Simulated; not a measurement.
# Li2Co2O4, r2SCAN: a self-consistent calculation at fixed positions

Program: an electronic-structure code (development build), plane waves with its own PAW datasets. The cell is disordered. It was generated, and needn't be a real material.

## Input

Lengths are in Å, energies in eV and positions fractional. Keys for the starting density, mixing and convergence are left out.

```yaml
crystal:
  lattice:
    - [3.227344, -0.64009, -0.431838]
    - [-0.34926, 4.35503, -0.292527]
    - [-0.363969, 0.75933, 4.820191]
  atoms:
    - { symbol: Li, position: [0.940249, 0.545212, 0.27967] }
    - { symbol: Li, position: [0.010884, 0.874704, 0.651073] }
    - { symbol: Co, position: [0.381974, 0.471046, 0.700151] }
    - { symbol: Co, position: [0.879899, 0.03825, 0.060349] }
    - { symbol: O, position: [0.347182, 0.421298, 0.100238] }
    - { symbol: O, position: [0.771685, 0.249964, 0.60698] }
    - { symbol: O, position: [0.52638, 0.08574, 0.318025] }
    - { symbol: O, position: [0.943864, 0.480041, 0.89282] }
kpoints:
  mp_grid: { grid: [6, 4, 4], shift: [0.0, 0.5, 0.0] }
magnetization:
  spin_polarized: false
scf:
  occupations: { method: cold, width: 0.0375 }
  lower_state_search: "off"
hamiltonian:
  pseudopotentials: { kind: paw }
  xc: r2scan
basis:
  ecutwfc: 500
```

## Result

- Free energy: -12932.9547 eV per cell, -1616.6193 eV per atom (its zero depends on the PAW datasets)
- Energy extrapolated to zero smearing: -12932.9550 eV per cell
- Valence electrons: 64
- k-points at the start of the run: 48
- Spin: not polarised

Electrons near each atom are the smooth valence density's integral over a sphere (radii in Å: Li 1.40, Co 1.39, O 0.95). The spheres may overlap, only waves up to 11 Å⁻¹ are summed, and the values aren't ionic charges.

| Atom | Electrons |
|---|---|
| Li 1 | 4.04 |
| Li 2 | 3.47 |
| Co 3 | 17.60 |
| Co 4 | 16.89 |
| O 5 | 5.73 |
| O 6 | 5.73 |
| O 7 | 5.63 |
| O 8 | 5.87 |

Long-wave Fourier components of the smooth valence density, as its integral over the cell times exp(-iG·r), in electrons:

| h k l | d, Å | Re | Im |
|---|---|---|---|
| 0 0 1 | 4.758 | 9.48 | 6.83 |
| 0 1 0 | 4.224 | -5.90 | -14.5 |
| 0 1 1 | 3.218 | 7.14 | -18.7 |
| 1 0 0 | 3.129 | 1.25 | 3.71 |
| 0 1 -1 | 3.103 | 6.58 | 16.8 |
| 1 0 -1 | 2.917 | 5.39 | 9.43 |
| 1 -1 0 | 2.877 | 8.47 | 14.4 |
| 1 -1 -1 | 2.746 | 9.52 | 3.23 |
| 1 0 1 | 2.390 | 17.1 | 0.99 |
| 0 0 2 | 2.379 | -2.82 | -15.8 |
| 1 1 0 | 2.262 | 13.5 | 18.2 |
| 1 -1 1 | 2.251 | 4.05 | 13.3 |
| 1 1 -1 | 2.159 | 4.53 | -4.63 |
| 1 0 -2 | 2.126 | 12.3 | 9.74 |

This state isn't known to be the ground state.
